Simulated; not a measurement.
# Ba2Ti2O6, r2SCAN +U: a self-consistent calculation at fixed positions

Program: an electronic-structure code (development build), plane waves with its own PAW datasets. The cell matches entry 9014743 of the Crystallography Open Database, at 1.006 times its volume per atom.

## Input

Lengths are in Å, energies in eV and positions fractional. Keys for the starting density, mixing and convergence are left out.

```yaml
crystal:
  lattice:
    - [4.02339176, 4.01209778, 0.0]
    - [0.02254787, 4.02334165, 4.01208776]
    - [4.02339176, 0.01124387, 4.01208776]
  atoms:
    - { symbol: Ba, position: [0.0, 0.0, 0.0] }
    - { symbol: Ba, position: [0.5, 0.5, 0.5] }
    - { symbol: Ti, position: [0.2436, 0.2436, 0.2436] }
    - { symbol: Ti, position: [0.7436, 0.7436, 0.7436] }
    - { symbol: O, position: [0.00125, 0.50965, 0.50965] }
    - { symbol: O, position: [0.50125, 0.00965, 0.00965] }
    - { symbol: O, position: [0.00965, 0.50125, 0.00965] }
    - { symbol: O, position: [0.50965, 0.00125, 0.50965] }
    - { symbol: O, position: [0.00965, 0.00965, 0.50125] }
    - { symbol: O, position: [0.50965, 0.50965, 0.00125] }
kpoints:
  mp_grid: { grid: [4, 4, 4], shift: [0.5, 0.5, 0.5] }
magnetization:
  spin_polarized: false
scf:
  occupations: { method: fermi_dirac }
hamiltonian:
  pseudopotentials: { kind: paw }
  xc: r2scan
  hubbard:
    projectors: all-electron-ortho-atomic
    sites:
      - { species: Ti, l: d, u_eff: 4.94 }
      - { species: O, l: p, u_eff: 3.54 }
basis:
  ecutwfc: 500
```

## Result

- Free energy: -20352.0995 eV per cell, -2035.2100 eV per atom (its zero depends on the PAW datasets)
- Energy extrapolated to zero smearing: -20352.0995 eV per cell
- Valence electrons: 80
- k-points at the start of the run: 10
- Spin: not polarised

Electrons near each atom are the smooth valence density's integral over a sphere (radii in Å: Ba 1.40, Ti 1.40, O 0.95). The spheres may overlap, only waves up to 11 Å⁻¹ are summed, and the values aren't ionic charges.

| Atom | Electrons |
|---|---|
| Ba 1 | 7.43 |
| Ba 2 | 7.43 |
| Ti 3 | 11.62 |
| Ti 4 | 11.62 |
| O 5 | 5.83 |
| O 6 | 5.83 |
| O 7 | 5.83 |
| O 8 | 5.83 |
| O 9 | 5.83 |
| O 10 | 5.83 |

Eigenvalues of the Hubbard occupation matrices (for one spin):

- Ti 3 3d: 0.14 0.14 0.14 0.28 0.28
- Ti 4 3d: 0.14 0.14 0.14 0.28 0.28
- O 5 2p: 0.82 0.90 0.90
- O 6 2p: 0.82 0.90 0.90
- O 7 2p: 0.82 0.90 0.90
- O 8 2p: 0.82 0.90 0.90
- O 9 2p: 0.82 0.90 0.90
- O 10 2p: 0.82 0.90 0.90

Long-wave Fourier components of the smooth valence density, as its integral over the cell times exp(-iG·r), in electrons:

| h k l | d, Å | Re | Im |
|---|---|---|---|
| 1 1 0 | 4.012 | -16.8 | -1.23 |
| 0 1 1 | 4.012 | -16.8 | -1.23 |
| 1 0 1 | 4.012 | -16.8 | -1.23 |
| 1 2 1 | 2.841 | 10.7 | 4.38 |
| 2 1 1 | 2.841 | 10.7 | 4.38 |
| 1 1 2 | 2.841 | 10.7 | 4.38 |
| 0 1 -1 | 2.833 | 10.6 | 0.00 |
| 1 0 -1 | 2.833 | 10.6 | 0.00 |
| 1 -1 0 | 2.833 | 10.6 | 0.00 |
| 2 2 2 | 2.323 | 14.4 | -8.51 |
| 0 2 0 | 2.314 | 14.7 | -2.85 |
| 2 0 0 | 2.314 | 14.7 | -2.85 |
| 0 0 2 | 2.314 | 14.7 | -2.85 |
| 2 2 0 | 2.006 | 29.5 | -1.73 |

This state isn't known to be the ground state.
